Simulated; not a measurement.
# V, PBEsol: a self-consistent calculation at fixed positions

Program: an electronic-structure code (development build), plane waves with its own PAW datasets. The system is an isolated atom, molecule or cluster in a periodic box.

## Input

Lengths are in Å, energies in eV and positions fractional. Keys for the starting density, mixing and convergence are left out.

```yaml
crystal:
  lattice:
    - [10.92577, 0.0, 0.0]
    - [0.0, 10.92577, 0.0]
    - [0.0, 0.0, 10.92577]
  atoms:
    - { symbol: V, position: [0.5, 0.5, 0.5], spin: 3.0 }
kpoints:
  mp_grid: { grid: [1, 1, 1], shift: [0.0, 0.0, 0.0] }
magnetization:
  spin_polarized: true
scf:
  occupations: { method: fermi_dirac }
hamiltonian:
  pseudopotentials: { kind: paw }
  xc: pbesol
basis:
  ecutwfc: 420
```

## Result

- Free energy: -2879.4865 eV per cell, -2879.4865 eV per atom (its zero depends on the PAW datasets)
- Energy extrapolated to zero smearing: -2879.3614 eV per cell
- Valence electrons: 13
- k-points at the start of the run: 1
- Spin: collinear
- Total spin moment of the cell: about 5.0 μB

Electrons near each atom are the smooth valence density's integral over a sphere (radii in Å: V 1.40). The spheres may overlap, only waves up to 11 Å⁻¹ are summed, and the values aren't ionic charges. The spin moments are the program's own, from other spheres that don't overlap.

| Atom | Electrons | Spin moment, μB |
|---|---|---|
| V 1 | 11.68 | 5.00 |

Long-wave Fourier components of the smooth valence density, as its integral over the cell times exp(-iG·r), in electrons:

| h k l | d, Å | Re | Im |
|---|---|---|---|
| 0 0 1 | 10.926 | -12.4 | 0.00 |
| 0 1 0 | 10.926 | -12.4 | 0.00 |
| 1 0 0 | 10.926 | -12.4 | 0.00 |
| 0 1 1 | 7.726 | 11.9 | 0.00 |
| 0 1 -1 | 7.726 | 11.9 | 0.00 |
| 1 0 1 | 7.726 | 11.9 | 0.00 |
| 1 0 -1 | 7.726 | 11.9 | 0.00 |
| 1 1 0 | 7.726 | 11.9 | 0.00 |
| 1 -1 0 | 7.726 | 11.9 | 0.00 |
| 1 1 1 | 6.308 | -11.5 | 0.00 |
| 1 1 -1 | 6.308 | -11.5 | 0.00 |
| 1 -1 1 | 6.308 | -11.5 | 0.00 |
| 1 -1 -1 | 6.308 | -11.5 | 0.00 |
| 0 0 2 | 5.463 | 11.1 | 0.00 |

This state isn't known to be the ground state.
